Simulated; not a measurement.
# Ru2LiO6Ag3, PBEsol: a self-consistent calculation at fixed positions

Program: an electronic-structure code (development build), plane waves with its own PAW datasets. The cell is strained, with displaced atoms. It was generated, and needn't be a real material.

## Input

Lengths are in Å, energies in eV and positions fractional. Keys for the starting density, mixing and convergence are left out.

```yaml
crystal:
  lattice:
    - [2.609888, 4.508096, 0.00364]
    - [2.640747, -4.525943, 0.004784]
    - [1.76612, -0.005242, -6.306202]
  atoms:
    - { symbol: Ru, position: [0.311012, 0.649612, 0.012832] }
    - { symbol: Ru, position: [0.668572, 0.332309, 0.003069] }
    - { symbol: Li, position: [0.001551, 0.999134, 0.994098] }
    - { symbol: O, position: [0.401281, 0.393358, 0.850834] }
    - { symbol: O, position: [0.613569, 0.6073, 0.150174] }
    - { symbol: O, position: [0.728537, 0.07727, 0.837232] }
    - { symbol: O, position: [0.945224, 0.27639, 0.153365] }
    - { symbol: O, position: [0.264151, 0.919487, 0.177133] }
    - { symbol: O, position: [0.059226, 0.709032, 0.848192] }
    - { symbol: Ag, position: [0.830237, 0.180093, 0.497106] }
    - { symbol: Ag, position: [0.184974, 0.823583, 0.504299] }
    - { symbol: Ag, position: [0.502173, 0.509082, 0.496483] }
kpoints:
  mp_grid: { grid: [4, 4, 3], shift: [0.5, 0.5, 0.0] }
magnetization:
  spin_polarized: false
scf:
  occupations: { method: methfessel_paxton, width: 0.1612 }
  lower_state_search: "off"
hamiltonian:
  pseudopotentials: { kind: paw }
  xc: pbesol
basis:
  ecutwfc: 420
```

## Result

- Free energy: -37761.2400 eV per cell, -3146.7700 eV per atom (its zero depends on the PAW datasets)
- Energy extrapolated to zero smearing: -37761.2393 eV per cell
- Valence electrons: 128
- k-points at the start of the run: 24
- Spin: not polarised

Electrons near each atom are the smooth valence density's integral over a sphere (radii in Å: Ru 1.40, Li 1.40, O 0.95, Ag 1.40). The spheres may overlap, only waves up to 11 Å⁻¹ are summed, and the values aren't ionic charges.

| Atom | Electrons |
|---|---|
| Ru 1 | 15.81 |
| Ru 2 | 15.85 |
| Li 3 | 3.73 |
| O 4 | 5.66 |
| O 5 | 5.67 |
| O 6 | 5.62 |
| O 7 | 5.71 |
| O 8 | 5.63 |
| O 9 | 5.69 |
| Ag 10 | 18.03 |
| Ag 11 | 18.08 |
| Ag 12 | 17.98 |

Long-wave Fourier components of the smooth valence density, as the integral over the cell of the density times exp(-iG·r), in electrons:

| h k l | d, Å | Re | Im |
|---|---|---|---|
| 0 0 1 | 6.309 | -2.36 | -1.80 |
| 1 -1 0 | 4.517 | -15.4 | 1.05 |
| 0 1 0 | 4.426 | -14.1 | -0.01 |
| 1 0 0 | 4.401 | -9.71 | -0.91 |
| 0 1 1 | 4.104 | -8.98 | -0.98 |
| 1 0 1 | 4.085 | -6.84 | 0.72 |
| 1 -1 1 | 3.673 | -5.23 | -1.38 |
| 1 -1 -1 | 3.672 | -6.83 | -1.09 |
| 0 1 -1 | 3.280 | -9.90 | -1.96 |
| 1 0 -1 | 3.269 | -4.13 | -0.08 |
| 0 0 2 | 3.155 | 49.9 | -0.98 |
| 0 1 2 | 2.912 | -8.55 | 0.19 |
| 1 0 2 | 2.905 | -9.09 | -0.43 |
| 1 1 1 | 2.601 | -31.3 | 3.36 |

This state isn't known to be the ground state.
